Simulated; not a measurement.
# Yb2P4Ni4, a composed functional: a self-consistent calculation at fixed positions

Program: an electronic-structure code (development build), plane waves with its own PAW datasets. The cell is disordered. It was generated, and needn't be a real material.

## Input

Lengths are in Å, energies in eV and positions fractional. Keys for the starting density, mixing and convergence are left out.

```yaml
crystal:
  lattice:
    - [5.156425, 0.28939, -1.173371]
    - [0.055829, 5.611623, 0.037885]
    - [-1.495384, 1.405507, 5.135141]
  atoms:
    - { symbol: Yb, position: [0.852722, 0.480638, 0.407327] }
    - { symbol: Yb, position: [0.239598, 0.993348, 0.929604] }
    - { symbol: P, position: [0.559233, 0.873156, 0.702226] }
    - { symbol: P, position: [0.158336, 0.820648, 0.403843] }
    - { symbol: P, position: [0.684173, 0.170405, 0.869788] }
    - { symbol: P, position: [0.067521, 0.212155, 0.202914] }
    - { symbol: Ni, position: [0.788481, 0.96206, 0.450868] }
    - { symbol: Ni, position: [0.387074, 0.502149, 0.811072] }
    - { symbol: Ni, position: [0.00645, 0.583207, 0.898292] }
    - { symbol: Ni, position: [0.344076, 0.466588, 0.385167] }
kpoints:
  mp_grid: { grid: [4, 4, 4], shift: [0.0, 0.0, 0.5] }
magnetization:
  spin_polarized: false
scf:
  occupations: { method: fermi_dirac }
  lower_state_search: "off"
hamiltonian:
  pseudopotentials: { kind: paw }
  xc: { exchange: rpbe, correlation: pbe }
basis:
  ecutwfc: 420
```

## Result

- Free energy: -54029.0920 eV per cell, -5402.9092 eV per atom (its zero depends on the PAW datasets)
- Energy extrapolated to zero smearing: -54028.9488 eV per cell
- Valence electrons: 140
- k-points at the start of the run: 32
- Spin: not polarised

Electrons near each atom are the smooth valence density's integral over a sphere (radii in Å: Yb 1.40, P 1.39, Ni 1.38). The spheres may overlap, only waves up to 11 Å⁻¹ are summed, and the values aren't ionic charges.

| Atom | Electrons |
|---|---|
| Yb 1 | 22.41 |
| Yb 2 | 22.38 |
| P 3 | 5.35 |
| P 4 | 5.64 |
| P 5 | 5.24 |
| P 6 | 5.52 |
| Ni 7 | 17.96 |
| Ni 8 | 18.18 |
| Ni 9 | 18.02 |
| Ni 10 | 18.16 |

Long-wave Fourier components of the smooth valence density, as its integral over the cell times exp(-iG·r), in electrons:

| h k l | d, Å | Re | Im |
|---|---|---|---|
| 0 1 0 | 5.302 | -23.8 | 6.35 |
| 0 0 1 | 4.662 | -7.43 | 6.97 |
| 1 0 0 | 4.611 | 12.6 | -12.7 |
| 1 0 -1 | 4.585 | -15.4 | -26.2 |
| 0 1 1 | 4.244 | 4.70 | 5.98 |
| 1 1 0 | 3.908 | -1.57 | 10.8 |
| 1 -1 -1 | 3.671 | -14.5 | -22.9 |
| 1 1 -1 | 3.295 | 2.10 | -19.7 |
| 1 -1 0 | 3.167 | 0.62 | -2.38 |
| 0 1 -1 | 3.048 | 18.6 | 1.36 |
| 1 1 1 | 2.764 | -3.37 | -11.9 |
| 0 2 1 | 2.710 | 4.75 | -18.9 |
| 1 0 1 | 2.687 | 17.5 | -35.6 |
| 1 0 -2 | 2.671 | 6.82 | -0.15 |

This state isn't known to be the ground state.
